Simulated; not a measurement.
# CdDy, a composed functional: a self-consistent calculation at fixed positions

Program: an electronic-structure code (development build), plane waves with its own PAW datasets. The cell is a known structure type with other elements put in, at an estimated volume. It was generated, and needn't be a real material.

## Input

Lengths are in Å, energies in eV and positions fractional. Keys for the starting density, mixing and convergence are left out.

```yaml
crystal:
  lattice:
    - [3.673624, 0.0, 0.0]
    - [0.0, 3.673624, 0.0]
    - [0.0, 0.0, 3.673624]
  atoms:
    - { symbol: Cd, position: [0.5, 0.5, 0.5] }
    - { symbol: Dy, position: [0.0, 0.0, 0.0] }
kpoints:
  mp_grid: { grid: [5, 5, 5], shift: [0.5, 0.5, 0.5] }
magnetization:
  spin_polarized: false
scf:
  occupations: { method: gaussian, width: 0.1126 }
  lower_state_search: "off"
hamiltonian:
  pseudopotentials: { kind: paw }
  xc: { exchange: { rpbe: 0.67, slater: 0.33 }, correlation: lda }
basis:
  ecutwfc: 420
```

## Result

- Free energy: -18841.5753 eV per cell, -9420.7877 eV per atom (its zero depends on the PAW datasets)
- Energy extrapolated to zero smearing: -18841.4752 eV per cell
- Valence electrons: 40
- k-points at the start of the run: 10
- Spin: not polarised

Electrons near each atom are the smooth valence density's integral over a sphere (radii in Å: Cd 1.40, Dy 1.40). The spheres may overlap, only waves up to 11 Å⁻¹ are summed, and the values aren't ionic charges.

| Atom | Electrons |
|---|---|
| Cd 1 | 18.90 |
| Dy 2 | 17.96 |

Long-wave Fourier components of the smooth valence density, as its integral over the cell times exp(-iG·r), in electrons:

| h k l | d, Å | Re | Im |
|---|---|---|---|
| 0 0 1 | 3.674 | -0.82 | 0.00 |
| 0 1 0 | 3.674 | -0.82 | 0.00 |
| 1 0 0 | 3.674 | -0.82 | 0.00 |
| 0 1 1 | 2.598 | 23.4 | 0.00 |
| 0 1 -1 | 2.598 | 23.4 | 0.00 |
| 1 0 1 | 2.598 | 23.4 | 0.00 |
| 1 0 -1 | 2.598 | 23.4 | 0.00 |
| 1 1 0 | 2.598 | 23.4 | 0.00 |
| 1 -1 0 | 2.598 | 23.4 | 0.00 |
| 1 1 1 | 2.121 | -0.39 | 0.00 |
| 1 1 -1 | 2.121 | -0.39 | 0.00 |
| 1 -1 1 | 2.121 | -0.39 | 0.00 |
| 1 -1 -1 | 2.121 | -0.39 | 0.00 |
| 0 0 2 | 1.837 | 16.0 | 0.00 |

A later search on this cell and these settings reached a state 5.6 meV per atom lower, so the state above isn't the ground state.
